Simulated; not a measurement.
# Ta6I12O6, PBE: a self-consistent calculation at fixed positions

Program: an electronic-structure code (development build), plane waves with its own PAW datasets. The cell is a slab in vacuum. It was generated, and needn't be a real material.

## Input

Lengths are in Å, energies in eV and positions fractional. Keys for the starting density, mixing and convergence are left out.

```yaml
crystal:
  lattice:
    - [7.692429, 0.0, 0.0]
    - [1.931535, 7.164256, 0.0]
    - [0.0, 0.0, 27.56776355]
  atoms:
    - { symbol: Ta, position: [0.996259, 0.706747, 0.30833799] }
    - { symbol: Ta, position: [0.86878, 0.73964, 0.43947181] }
    - { symbol: Ta, position: [0.742005, 0.781376, 0.57557507] }
    - { symbol: Ta, position: [0.993303, 0.300876, 0.30833114] }
    - { symbol: Ta, position: [0.870214, 0.322537, 0.44111916] }
    - { symbol: Ta, position: [0.73881, 0.358476, 0.57423223] }
    - { symbol: I, position: [0.236312, 0.9404, 0.32541894] }
    - { symbol: I, position: [0.10439, 0.973165, 0.45897201] }
    - { symbol: I, position: [0.98672, 0.003793, 0.59300391] }
    - { symbol: I, position: [0.622777, 0.102082, 0.4251641] }
    - { symbol: I, position: [0.501405, 0.130002, 0.55811274] }
    - { symbol: I, position: [0.38488, 0.161228, 0.69166886] }
    - { symbol: I, position: [0.284836, 0.425025, 0.3280955] }
    - { symbol: I, position: [0.157433, 0.459406, 0.46295335] }
    - { symbol: I, position: [0.039175, 0.479746, 0.59613417] }
    - { symbol: I, position: [0.579077, 0.609954, 0.42282935] }
    - { symbol: I, position: [0.454439, 0.646538, 0.55415881] }
    - { symbol: I, position: [0.323577, 0.687415, 0.68886289] }
    - { symbol: O, position: [0.927973, 0.724476, 0.37524128] }
    - { symbol: O, position: [0.80664, 0.753948, 0.50777427] }
    - { symbol: O, position: [0.676231, 0.791371, 0.64129994] }
    - { symbol: O, position: [0.937342, 0.308258, 0.37589976] }
    - { symbol: O, position: [0.811141, 0.348342, 0.50933636] }
    - { symbol: O, position: [0.684954, 0.374635, 0.64220202] }
kpoints:
  mp_grid: { grid: [3, 3, 1], shift: [0.5, 0.0, 0.0] }
magnetization:
  spin_polarized: false
scf:
  occupations: { method: methfessel_paxton, width: 0.0894 }
  lower_state_search: "off"
hamiltonian:
  pseudopotentials: { kind: paw }
  xc: pbe
efield:
  axis: 3
  dipole_correction: true
basis:
  ecutwfc: 420
```

## Result

- Free energy: -153152.6956 eV per cell, -6381.3623 eV per atom (its zero depends on the PAW datasets)
- Energy extrapolated to zero smearing: -153152.6939 eV per cell
- Valence electrons: 318
- k-points at the start of the run: 5
- Spin: not polarised

Electrons near each atom are the smooth valence density's integral over a sphere (radii in Å: Ta 1.40, I 1.40, O 0.95). The spheres may overlap, only waves up to 11 Å⁻¹ are summed, and the values aren't ionic charges.

| Atom | Electrons |
|---|---|
| Ta 1 | 11.17 |
| Ta 2 | 11.76 |
| Ta 3 | 11.61 |
| Ta 4 | 11.17 |
| Ta 5 | 11.68 |
| Ta 6 | 11.66 |
| I 7 | 15.11 |
| I 8 | 15.17 |
| I 9 | 15.13 |
| I 10 | 15.16 |
| I 11 | 15.16 |
| I 12 | 14.85 |
| I 13 | 15.16 |
| I 14 | 15.20 |
| I 15 | 15.14 |
| I 16 | 15.23 |
| I 17 | 15.21 |
| I 18 | 14.85 |
| O 19 | 5.83 |
| O 20 | 5.78 |
| O 21 | 5.54 |
| O 22 | 5.80 |
| O 23 | 5.82 |
| O 24 | 5.51 |

Long-wave Fourier components of the smooth valence density, as the integral over the cell of the density times exp(-iG·r), in electrons:

| h k l | d, Å | Re | Im |
|---|---|---|---|
| 0 0 1 | 27.568 | -234 | -11.8 |
| 0 0 2 | 13.784 | 66.3 | 7.57 |
| 0 0 3 | 9.189 | 37.7 | 7.59 |
| 1 0 0 | 7.427 | 22.2 | 1.08 |
| 1 0 1 | 7.171 | -24.8 | -62.6 |
| 1 0 -1 | 7.171 | -9.21 | 18.5 |
| 0 1 0 | 7.164 | -20.9 | 4.32 |
| 0 1 1 | 6.934 | 13.9 | 3.76 |
| 0 1 -1 | 6.934 | 18.0 | -10.9 |
| 0 0 4 | 6.892 | -32.4 | -13.7 |
| 1 0 2 | 6.538 | 18.2 | 85.8 |
| 1 0 -2 | 6.538 | -6.37 | 20.3 |
| 0 1 2 | 6.357 | -3.18 | -3.66 |
| 0 1 -2 | 6.357 | -7.73 | 7.11 |

This state isn't known to be the ground state.
